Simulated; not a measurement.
# V2F6, a composed functional: a self-consistent calculation at fixed positions

Program: an electronic-structure code (development build), plane waves with its own PAW datasets. The cell is a known structure type with other elements put in, at an estimated volume. It was generated, and needn't be a real material.

## Input

Lengths are in Å, energies in eV and positions fractional. Keys for the starting density, mixing and convergence are left out.

```yaml
crystal:
  lattice:
    - [2.36214037, 4.09134048, 0.0]
    - [-2.36214037, 4.09134048, 0.0]
    - [0.0, -2.72755999, 4.45425875]
  atoms:
    - { symbol: V, position: [0.0, 0.0, 0.0] }
    - { symbol: V, position: [0.5, 0.5, 0.5] }
    - { symbol: F, position: [0.908, 0.592, 0.75] }
    - { symbol: F, position: [0.25, 0.908, 0.75] }
    - { symbol: F, position: [0.592, 0.25, 0.75] }
    - { symbol: F, position: [0.092, 0.408, 0.25] }
    - { symbol: F, position: [0.75, 0.092, 0.25] }
    - { symbol: F, position: [0.408, 0.75, 0.25] }
kpoints:
  mp_grid: { grid: [5, 5, 4], shift: [0.5, 0.5, 0.5] }
magnetization:
  spin_polarized: false
scf:
  occupations: { method: fermi_dirac }
  lower_state_search: "off"
hamiltonian:
  pseudopotentials: { kind: paw }
  xc: { exchange: r2scan, correlation: pbesol }
basis:
  ecutwfc: 500
```

## Result

- Free energy: -10715.5147 eV per cell, -1339.4393 eV per atom (its zero depends on the PAW datasets)
- Energy extrapolated to zero smearing: -10715.3174 eV per cell
- Valence electrons: 68
- k-points at the start of the run: 30
- Spin: not polarised

Electrons near each atom are the smooth valence density's integral over a sphere (radii in Å: V 1.40, F 0.96). The spheres may overlap, only waves up to 11 Å⁻¹ are summed, and the values aren't ionic charges.

| Atom | Electrons |
|---|---|
| V 1 | 13.15 |
| V 2 | 13.15 |
| F 3 | 6.81 |
| F 4 | 6.81 |
| F 5 | 6.81 |
| F 6 | 6.81 |
| F 7 | 6.81 |
| F 8 | 6.81 |

Long-wave Fourier components of the smooth valence density, as its integral over the cell times exp(-iG·r), in electrons:

| h k l | d, Å | Re | Im |
|---|---|---|---|
| 1 1 0 | 3.489 | 19.0 | 0.00 |
| 0 1 -1 | 3.489 | 19.0 | 0.00 |
| 1 0 -1 | 3.489 | 19.0 | 0.00 |
| 0 1 1 | 2.588 | 13.7 | 0.00 |
| 1 0 1 | 2.588 | 13.7 | 0.00 |
| 1 1 -2 | 2.588 | 13.7 | 0.00 |
| 1 2 -1 | 2.362 | -0.36 | 0.00 |
| 2 1 -1 | 2.362 | -0.36 | 0.00 |
| 1 -1 0 | 2.362 | -0.37 | 0.00 |
| 0 0 2 | 2.227 | -13.9 | 0.00 |
| 1 2 0 | 2.087 | 21.7 | 0.00 |
| 1 2 -2 | 2.087 | -21.7 | 0.00 |
| 2 1 0 | 2.087 | -21.7 | 0.00 |
| 2 1 -2 | 2.087 | 21.7 | 0.00 |

This state isn't known to be the ground state.
